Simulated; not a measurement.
# Ga2Th, r2SCAN: a self-consistent calculation at fixed positions

Program: an electronic-structure code (development build), plane waves with its own PAW datasets. The cell is a known structure type with other elements put in, then strained and with its atoms displaced. It was generated, and needn't be a real material.

## Input

Lengths are in Å, energies in eV and positions fractional. Keys for the starting density, mixing and convergence are left out.

```yaml
crystal:
  lattice:
    - [4.305844, 0.073524, 0.004977]
    - [-2.089248, 3.716604, 0.022833]
    - [0.004741, 0.02785, 4.150476]
  atoms:
    - { symbol: Ga, position: [0.346613, 0.673724, 0.500101] }
    - { symbol: Ga, position: [0.69166, 0.33814, 0.499672] }
    - { symbol: Th, position: [0.973487, 0.004741, 0.018288] }
kpoints:
  mp_grid: { grid: [5, 5, 4], shift: [0.0, 0.0, 0.5] }
magnetization:
  spin_polarized: false
scf:
  occupations: { method: fermi_dirac }
  lower_state_search: "off"
hamiltonian:
  pseudopotentials: { kind: paw }
  xc: r2scan
basis:
  ecutwfc: 500
```

## Result

- Free energy: -20827.1296 eV per cell, -6942.3765 eV per atom (its zero depends on the PAW datasets)
- Energy extrapolated to zero smearing: -20827.1119 eV per cell
- Valence electrons: 38
- k-points at the start of the run: 50
- Spin: not polarised

Electrons near each atom are the smooth valence density's integral over a sphere (radii in Å: Ga 1.40, Th 1.40). The spheres may overlap, only waves up to 11 Å⁻¹ are summed, and the values aren't ionic charges.

| Atom | Electrons |
|---|---|
| Ga 1 | 12.34 |
| Ga 2 | 12.37 |
| Th 3 | 8.47 |

Long-wave Fourier components of the smooth valence density, as its integral over the cell times exp(-iG·r), in electrons:

| h k l | d, Å | Re | Im |
|---|---|---|---|
| 0 0 1 | 4.150 | -14.8 | -0.76 |
| 1 0 0 | 3.789 | -4.02 | 2.11 |
| 0 1 0 | 3.752 | -4.58 | 0.21 |
| 1 -1 0 | 3.680 | -5.62 | 1.97 |
| 1 0 1 | 2.810 | 11.4 | -0.83 |
| 0 1 1 | 2.802 | 11.8 | -0.77 |
| 1 0 -1 | 2.787 | 11.1 | -0.13 |
| 0 1 -1 | 2.765 | 11.6 | -0.06 |
| 1 -1 -1 | 2.760 | 12.2 | 0.14 |
| 1 -1 1 | 2.747 | 12.2 | -0.52 |
| 1 1 0 | 2.195 | 16.2 | -2.12 |
| 2 -1 0 | 2.152 | 15.6 | -2.43 |
| 1 -2 0 | 2.131 | 15.8 | -0.35 |
| 0 0 2 | 2.075 | 15.4 | -0.26 |

This state isn't known to be the ground state.
